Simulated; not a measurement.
# Tl2Au6Rb4, PBE: a self-consistent calculation at fixed positions

Program: an electronic-structure code (development build), plane waves with its own PAW datasets. The cell matches entry 4302645 of the Crystallography Open Database, at 1.004 times its volume per atom.

## Input

Lengths are in Å, energies in eV and positions fractional. Keys for the starting density, mixing and convergence are left out.

```yaml
crystal:
  lattice:
    - [5.666479, 0.0, 0.0]
    - [0.0, 6.749593, 0.0]
    - [0.0, 0.0, 9.055493]
  atoms:
    - { symbol: Tl, position: [0.25, 0.5, 0.57444] }
    - { symbol: Tl, position: [0.75, 0.5, 0.42556] }
    - { symbol: Au, position: [0.25, 0.20949, 0.78478] }
    - { symbol: Au, position: [0.25, 0.79051, 0.78478] }
    - { symbol: Au, position: [0.75, 0.79051, 0.21522] }
    - { symbol: Au, position: [0.75, 0.20949, 0.21522] }
    - { symbol: Au, position: [0.0, 0.0, 0.0] }
    - { symbol: Au, position: [0.5, 0.0, 0.0] }
    - { symbol: Rb, position: [0.25, 0.0, 0.3741] }
    - { symbol: Rb, position: [0.75, 0.0, 0.6259] }
    - { symbol: Rb, position: [0.25, 0.5, 0.1328] }
    - { symbol: Rb, position: [0.75, 0.5, 0.8672] }
kpoints:
  mp_grid: { grid: [3, 3, 2], shift: [0.0, 0.5, 0.0] }
magnetization:
  spin_polarized: false
scf:
  occupations: { method: fermi_dirac }
  lower_state_search: "off"
hamiltonian:
  pseudopotentials: { kind: paw }
  xc: pbe
basis:
  ecutwfc: 420
```

## Result

- Free energy: -114856.8100 eV per cell, -9571.4008 eV per atom (its zero depends on the PAW datasets)
- Energy extrapolated to zero smearing: -114856.7784 eV per cell
- Valence electrons: 176
- k-points at the start of the run: 8
- Spin: not polarised

Electrons near each atom are the smooth valence density's integral over a sphere (radii in Å: Tl 1.40, Au 1.40, Rb 1.40). The spheres may overlap, only waves up to 11 Å⁻¹ are summed, and the values aren't ionic charges.

| Atom | Electrons |
|---|---|
| Tl 1 | 11.36 |
| Tl 2 | 11.36 |
| Au 3 | 17.86 |
| Au 4 | 17.86 |
| Au 5 | 17.86 |
| Au 6 | 17.86 |
| Au 7 | 17.84 |
| Au 8 | 17.84 |
| Rb 9 | 7.47 |
| Rb 10 | 7.47 |
| Rb 11 | 7.47 |
| Rb 12 | 7.47 |

Long-wave Fourier components of the smooth valence density, as its integral over the cell times exp(-iG·r), in electrons:

| h k l | d, Å | Re | Im |
|---|---|---|---|
| 0 0 1 | 9.056 | 29.5 | 0.00 |
| 0 1 0 | 6.750 | 28.9 | 0.00 |
| 0 1 1 | 5.412 | 36.3 | 0.00 |
| 0 1 -1 | 5.412 | 36.3 | 0.00 |
| 1 0 1 | 4.803 | 51.7 | 0.00 |
| 1 0 -1 | 4.803 | -51.7 | 0.00 |
| 0 0 2 | 4.528 | -14.7 | 0.00 |
| 1 1 1 | 3.914 | 6.30 | 0.00 |
| 1 1 -1 | 3.914 | -6.30 | 0.00 |
| 1 -1 1 | 3.914 | 6.30 | 0.00 |
| 1 -1 -1 | 3.914 | -6.30 | 0.00 |
| 0 1 2 | 3.760 | 5.80 | 0.00 |
| 0 1 -2 | 3.760 | 5.80 | 0.00 |
| 1 0 2 | 3.537 | 9.42 | 0.00 |

This state isn't known to be the ground state.
